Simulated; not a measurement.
# Eu2Bi2Pb2, PBE: a self-consistent calculation at fixed positions

Program: an electronic-structure code (development build), plane waves with its own PAW datasets. The cell is a known structure type with other elements put in, then strained and with its atoms displaced. It was generated, and needn't be a real material.

## Input

Lengths are in Å, energies in eV and positions fractional. Keys for the starting density, mixing and convergence are left out.

```yaml
crystal:
  lattice:
    - [-2.578308, 4.267695, 4.447614]
    - [5.010752, -0.096857, 0.005432]
    - [2.42314, 4.251774, -4.523312]
  atoms:
    - { symbol: Eu, position: [0.220273, 0.657527, 0.820081] }
    - { symbol: Eu, position: [0.625668, 0.679309, 0.395723] }
    - { symbol: Bi, position: [0.240732, 0.04667, 0.201306] }
    - { symbol: Bi, position: [0.736082, 0.023963, 0.810385] }
    - { symbol: Pb, position: [0.645408, 0.309856, 0.994063] }
    - { symbol: Pb, position: [0.016222, 0.355809, 0.344315] }
kpoints:
  mp_grid: { grid: [3, 4, 3], shift: [0.0, 0.5, 0.5] }
magnetization:
  spin_polarized: false
scf:
  occupations: { method: fermi_dirac }
  lower_state_search: "off"
hamiltonian:
  pseudopotentials: { kind: paw }
  xc: pbe
basis:
  ecutwfc: 420
```

## Result

- Free energy: -66125.5638 eV per cell, -11020.9273 eV per atom (its zero depends on the PAW datasets)
- Energy extrapolated to zero smearing: -66124.6384 eV per cell
- Valence electrons: 92
- k-points at the start of the run: 18
- Spin: not polarised

Electrons near each atom are the smooth valence density's integral over a sphere (radii in Å: Eu 1.40, Bi 1.40, Pb 1.40). The spheres may overlap, only waves up to 11 Å⁻¹ are summed, and the values aren't ionic charges.

| Atom | Electrons |
|---|---|
| Eu 1 | 14.71 |
| Eu 2 | 14.71 |
| Bi 3 | 12.96 |
| Bi 4 | 13.08 |
| Pb 5 | 12.34 |
| Pb 6 | 12.12 |

Long-wave Fourier components of the smooth valence density, as its integral over the cell times exp(-iG·r), in electrons:

| h k l | d, Å | Re | Im |
|---|---|---|---|
| 0 0 1 | 6.233 | 8.46 | -5.45 |
| 1 0 0 | 6.123 | -3.29 | 4.18 |
| 1 0 -1 | 4.488 | 1.02 | -0.25 |
| 1 -1 0 | 4.389 | -9.20 | 9.26 |
| 0 1 0 | 4.376 | -1.08 | -0.50 |
| 1 -1 -1 | 4.370 | -2.31 | 5.31 |
| 1 0 1 | 4.257 | -8.82 | -5.49 |
| 0 1 1 | 4.248 | -2.13 | -8.65 |
| 0 1 -1 | 3.155 | 14.3 | -10.2 |
| 2 -1 -1 | 3.121 | 13.6 | -14.7 |
| 1 -1 1 | 3.117 | -23.4 | -25.9 |
| 0 0 2 | 3.116 | -11.6 | 26.1 |
| 1 -1 -2 | 3.096 | 26.5 | -5.11 |
| 2 -1 0 | 3.087 | -17.7 | 15.9 |

This state isn't known to be the ground state.
